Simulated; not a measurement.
# O3CrCe, PBEsol +U with spin-orbit coupling: a self-consistent calculation at fixed positions

Program: an electronic-structure code (development build), plane waves with its own PAW datasets. The cell matches entry 4124862 of the Crystallography Open Database, at 1.020 times its volume per atom.

## Input

Lengths are in Å, energies in eV and positions fractional. Keys for the starting density, mixing and convergence are left out.

```yaml
crystal:
  lattice:
    - [3.915986, 0.0, 0.0]
    - [0.0, 3.915986, 0.0]
    - [0.0, 0.0, 3.915986]
  atoms:
    - { symbol: O, position: [0.5, 0.5, 0.0] }
    - { symbol: O, position: [0.0, 0.5, 0.5] }
    - { symbol: O, position: [0.5, 0.0, 0.5] }
    - { symbol: Cr, position: [0.5, 0.5, 0.5], spin: 3, spin_axis: [0.0, 0.0, 1.0] }
    - { symbol: Ce, position: [0.0, 0.0, 0.0], spin: -1, spin_axis: [0.0, 0.0, 1.0] }
kpoints:
  mp_grid: { grid: [5, 5, 5], shift: [0.5, 0.5, 0.5] }
magnetization:
  noncollinear: true
  spin_orbit: true
scf:
  occupations: { method: fermi_dirac }
hamiltonian:
  pseudopotentials: { kind: paw_fr }
  xc: pbesol
  hubbard:
    projectors: all-electron-ortho-atomic
    sites: [{ species: Cr, l: d, u_eff: 1.6 }]
basis:
  ecutwfc: 420
```

## Result

- Free energy: -11526.8452 eV per cell, -2305.3690 eV per atom (its zero depends on the PAW datasets)
- Energy extrapolated to zero smearing: -11526.7424 eV per cell
- Valence electrons: 44
- k-points at the start of the run: 18
- Spin: spinor wavefunctions
- Total spin moment of the cell: about (0.0, 0.0, 2.1) μB

Electrons near each atom are the smooth valence density's integral over a sphere (radii in Å: O 0.95, Cr 1.40, Ce 1.40). The spheres may overlap, only waves up to 11 Å⁻¹ are summed, and the values aren't ionic charges. The spin moments are the program's own, under a smooth weight round each atom that overlaps its neighbours', so an atom can show some of a neighbour's spin and they needn't add up to the total.

| Atom | Electrons | Spin moment (x, y, z), μB |
|---|---|---|
| O 1 | 5.69 | 0.00, 0.00, 0.29 |
| O 2 | 5.69 | 0.00, 0.00, 0.29 |
| O 3 | 5.69 | 0.00, 0.00, 0.29 |
| Cr 4 | 14.38 | 0.00, 0.00, 2.47 |
| Ce 5 | 9.17 | 0.00, 0.00, -0.74 |

Eigenvalues of the Hubbard occupation matrices (spin and orbital together):

- Cr 4 3d: 0.12 0.12 0.12 0.25 0.25 0.32 0.32 0.98 0.98 0.98

Long-wave Fourier components of the smooth valence density, as the integral over the cell of the density times exp(-iG·r), in electrons:

| h k l | d, Å | Re | Im |
|---|---|---|---|
| 0 0 1 | 3.916 | -9.29 | 0.00 |
| 0 1 0 | 3.916 | -9.29 | 0.00 |
| 1 0 0 | 3.916 | -9.29 | 0.00 |
| 0 1 1 | 2.769 | 8.52 | 0.00 |
| 0 1 -1 | 2.769 | 8.52 | 0.00 |
| 1 0 1 | 2.769 | 8.52 | 0.00 |
| 1 0 -1 | 2.769 | 8.52 | 0.00 |
| 1 1 0 | 2.769 | 8.52 | 0.00 |
| 1 -1 0 | 2.769 | 8.52 | 0.00 |
| 1 1 1 | 2.261 | 5.55 | 0.00 |
| 1 1 -1 | 2.261 | 5.55 | 0.00 |
| 1 -1 1 | 2.261 | 5.55 | 0.00 |
| 1 -1 -1 | 2.261 | 5.55 | 0.00 |
| 0 0 2 | 1.958 | 16.6 | 0.00 |

This state isn't known to be the ground state. An open f shell has many self-consistent states, and a run often ends in a higher one.
